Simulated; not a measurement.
# Co3S2Au2, r2SCAN: a self-consistent calculation at fixed positions

Program: an electronic-structure code (development build), plane waves with its own PAW datasets. The cell is a known structure type with other elements put in, then strained and with its atoms displaced. It was generated, and needn't be a real material.

## Input

Lengths are in Å, energies in eV and positions fractional. Keys for the starting density, mixing and convergence are left out.

```yaml
crystal:
  lattice:
    - [2.669334, 4.57074, 0.095977]
    - [-2.498371, 4.472035, 0.053691]
    - [-0.022449, -2.943676, 4.067285]
  atoms:
    - { symbol: Co, position: [0.097415, 0.965995, 0.535206] }
    - { symbol: Co, position: [0.513649, 0.941945, 0.485823] }
    - { symbol: Co, position: [0.011572, 0.480765, 0.508395] }
    - { symbol: S, position: [0.323609, 0.354312, 0.90989] }
    - { symbol: S, position: [0.716187, 0.706148, 0.106754] }
    - { symbol: Au, position: [0.511793, 0.567993, 0.518229] }
    - { symbol: Au, position: [0.011072, 0.947827, 0.951288] }
kpoints:
  mp_grid: { grid: [4, 4, 5], shift: [0.5, 0.5, 0.5] }
magnetization:
  spin_polarized: false
scf:
  occupations: { method: cold, width: 0.1025 }
  lower_state_search: "off"
hamiltonian:
  pseudopotentials: { kind: paw }
  xc: r2scan
basis:
  ecutwfc: 500
```

## Result

- Free energy: -43526.5424 eV per cell, -6218.0775 eV per atom (its zero depends on the PAW datasets)
- Energy extrapolated to zero smearing: -43526.5437 eV per cell
- Valence electrons: 101
- k-points at the start of the run: 40
- Spin: not polarised

Electrons near each atom are the smooth valence density's integral over a sphere (radii in Å: Co 1.39, S 1.32, Au 1.40). The spheres may overlap, only waves up to 11 Å⁻¹ are summed, and the values aren't ionic charges.

| Atom | Electrons |
|---|---|
| Co 1 | 17.48 |
| Co 2 | 17.93 |
| Co 3 | 17.45 |
| S 4 | 5.65 |
| S 5 | 5.52 |
| Au 6 | 18.66 |
| Au 7 | 18.15 |

Long-wave Fourier components of the smooth valence density, as its integral over the cell times exp(-iG·r), in electrons:

| h k l | d, Å | Re | Im |
|---|---|---|---|
| 1 0 0 | 4.319 | 9.40 | -7.77 |
| 1 1 -1 | 4.197 | 14.3 | 11.8 |
| 0 1 0 | 4.159 | 10.4 | 17.8 |
| 0 0 1 | 4.115 | -36.9 | 8.34 |
| 1 1 0 | 3.704 | 6.26 | -11.5 |
| 1 0 -1 | 3.614 | 7.63 | -0.91 |
| 0 1 -1 | 3.585 | 8.29 | -10.2 |
| 2 1 -1 | 2.645 | 14.9 | 0.18 |
| 1 0 1 | 2.593 | 13.2 | 10.5 |
| 1 -1 0 | 2.582 | 8.49 | -1.38 |
| 1 2 -1 | 2.560 | 6.62 | -2.90 |
| 0 1 1 | 2.533 | 6.64 | -3.68 |
| 1 1 -2 | 2.510 | 8.96 | -8.95 |
| 2 1 0 | 2.264 | 8.77 | -1.40 |

This state isn't known to be the ground state.
